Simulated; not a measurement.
# Pd4Ga4, r2SCAN: a self-consistent calculation at fixed positions

Program: an electronic-structure code (development build), plane waves with its own PAW datasets. The cell is disordered. It was generated, and needn't be a real material.

## Input

Lengths are in Å, energies in eV and positions fractional. Keys for the starting density, mixing and convergence are left out.

```yaml
crystal:
  lattice:
    - [4.926659, 0.141647, -0.059175]
    - [0.517451, 4.770088, 0.015667]
    - [-0.257744, -0.32381, 4.595582]
  atoms:
    - { symbol: Pd, position: [0.881197, 0.548908, 0.292058] }
    - { symbol: Pd, position: [0.324542, 0.747592, 0.267585] }
    - { symbol: Pd, position: [0.123516, 0.157442, 0.971412] }
    - { symbol: Pd, position: [0.297275, 0.24321, 0.490686] }
    - { symbol: Ga, position: [0.714679, 0.093593, 0.246555] }
    - { symbol: Ga, position: [0.14185, 0.681873, 0.757207] }
    - { symbol: Ga, position: [0.640449, 0.811795, 0.683132] }
    - { symbol: Ga, position: [0.552598, 0.422726, 0.91071] }
kpoints:
  mp_grid: { grid: [4, 4, 4], shift: [0.0, 0.0, 0.0] }
magnetization:
  spin_polarized: false
scf:
  occupations: { method: tetrahedron }
  lower_state_search: "off"
hamiltonian:
  pseudopotentials: { kind: paw }
  xc: r2scan
basis:
  ecutwfc: 500
```

## Result

- Free energy: -43103.2887 eV per cell, -5387.9111 eV per atom (its zero depends on the PAW datasets)
- Valence electrons: 124
- k-points at the start of the run: 36
- Spin: not polarised

Electrons near each atom are the smooth valence density's integral over a sphere (radii in Å: Pd 1.40, Ga 1.40). The spheres may overlap, only waves up to 11 Å⁻¹ are summed, and the values aren't ionic charges.

| Atom | Electrons |
|---|---|
| Pd 1 | 17.90 |
| Pd 2 | 17.88 |
| Pd 3 | 17.76 |
| Pd 4 | 17.93 |
| Ga 5 | 12.48 |
| Ga 6 | 12.72 |
| Ga 7 | 12.55 |
| Ga 8 | 12.81 |

Long-wave Fourier components of the smooth valence density, as the integral over the cell of the density times exp(-iG·r), in electrons:

| h k l | d, Å | Re | Im |
|---|---|---|---|
| 1 0 0 | 4.874 | -2.36 | -13.9 |
| 0 1 0 | 4.744 | -6.64 | 0.96 |
| 0 0 1 | 4.594 | -0.21 | -11.5 |
| 1 1 0 | 3.648 | -7.13 | -4.38 |
| 1 0 -1 | 3.449 | -0.50 | 5.64 |
| 0 1 -1 | 3.410 | 3.21 | -7.27 |
| 1 0 1 | 3.246 | 11.9 | -1.87 |
| 0 1 1 | 3.200 | -1.75 | -7.40 |
| 1 -1 0 | 3.195 | 1.68 | -0.92 |
| 1 1 -1 | 2.998 | 27.7 | -7.21 |
| 1 1 1 | 2.734 | 15.6 | -11.0 |
| 1 -1 1 | 2.627 | 5.20 | 19.4 |
| 1 -1 -1 | 2.619 | 5.45 | -20.7 |
| 2 0 0 | 2.437 | -16.8 | -10.9 |

This state isn't known to be the ground state.
